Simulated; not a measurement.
# Nb2Cu4Se8K2, LDA: a self-consistent calculation at fixed positions

Program: an electronic-structure code (development build), plane waves with its own PAW datasets. The cell is a slab in vacuum. It was generated, and needn't be a real material.

## Input

Lengths are in Å, energies in eV and positions fractional. Keys for the starting density, mixing and convergence are left out.

```yaml
crystal:
  lattice:
    - [9.957997, 0.0, 0.0]
    - [-1.585072, 9.152987, 0.0]
    - [0.0, 0.0, 17.09101]
  atoms:
    - { symbol: Nb, position: [0.118911, 0.055323, 0.248057] }
    - { symbol: Nb, position: [0.739517, 0.315817, 0.055007] }
    - { symbol: Cu, position: [0.918565, 0.186641, 0.143315] }
    - { symbol: Cu, position: [0.999816, 0.511134, 0.010757] }
    - { symbol: Se, position: [0.998151, 0.778492, 0.022916] }
    - { symbol: Se, position: [0.923011, 0.441483, 0.151608] }
    - { symbol: K, position: [0.53788, 0.043257, 0.223166] }
    - { symbol: K, position: [0.279543, 0.494532, 0.193609] }
    - { symbol: Se, position: [0.398087, 0.838783, 0.081529] }
    - { symbol: Se, position: [0.541136, 0.36283, 0.095137] }
    - { symbol: Cu, position: [0.168069, 0.90206, 0.111893] }
    - { symbol: Cu, position: [0.69556, 0.485424, 0.183921] }
    - { symbol: Se, position: [0.163795, 0.139969, 0.109906] }
    - { symbol: Se, position: [0.754741, 0.061533, 0.056955] }
    - { symbol: Se, position: [0.109179, 0.785845, 0.240378] }
    - { symbol: Se, position: [0.693065, 0.743438, 0.185414] }
kpoints:
  mp_grid: { grid: [2, 2, 1], shift: [0.5, 0.5, 0.0] }
magnetization:
  spin_polarized: false
scf:
  occupations: { method: fermi_dirac, width: 0.1395 }
  lower_state_search: "off"
hamiltonian:
  pseudopotentials: { kind: paw }
  xc: lda
basis:
  ecutwfc: 420
```

## Result

- Free energy: -81160.0084 eV per cell, -5072.5005 eV per atom (its zero depends on the PAW datasets)
- Energy extrapolated to zero smearing: -81159.5101 eV per cell
- Valence electrons: 248
- k-points at the start of the run: 2
- Spin: not polarised

Electrons near each atom are the smooth valence density's integral over a sphere (radii in Å: Nb 1.40, Cu 1.40, Se 1.40, K 1.40). The spheres may overlap, only waves up to 11 Å⁻¹ are summed, and the values aren't ionic charges.

| Atom | Electrons |
|---|---|
| Nb 1 | 11.14 |
| Nb 2 | 11.53 |
| Cu 3 | 18.54 |
| Cu 4 | 18.17 |
| Se 5 | 14.77 |
| Se 6 | 15.06 |
| K 7 | 7.79 |
| K 8 | 7.78 |
| Se 9 | 14.72 |
| Se 10 | 15.29 |
| Cu 11 | 18.72 |
| Cu 12 | 18.56 |
| Se 13 | 15.08 |
| Se 14 | 15.02 |
| Se 15 | 14.94 |
| Se 16 | 14.72 |

Long-wave Fourier components of the smooth valence density, as its integral over the cell times exp(-iG·r), in electrons:

| h k l | d, Å | Re | Im |
|---|---|---|---|
| 0 0 1 | 17.091 | 155 | -157 |
| 1 0 0 | 9.812 | 52.5 | 17.1 |
| 0 1 0 | 9.153 | 5.12 | 0.04 |
| 0 0 2 | 8.546 | -0.06 | -151 |
| 1 0 1 | 8.509 | 42.2 | -6.39 |
| 1 0 -1 | 8.509 | 27.9 | 41.5 |
| 0 1 1 | 8.069 | -2.14 | -14.2 |
| 0 1 -1 | 8.069 | -0.57 | 1.58 |
| 1 -1 0 | 7.348 | -25.3 | -42.4 |
| 1 -1 1 | 6.750 | -55.9 | -22.5 |
| 1 -1 -1 | 6.750 | -2.58 | -22.2 |
| 1 0 2 | 6.444 | 28.1 | -9.42 |
| 1 0 -2 | 6.444 | -5.32 | 23.6 |
| 0 1 2 | 6.246 | -20.2 | -10.9 |

This state isn't known to be the ground state.
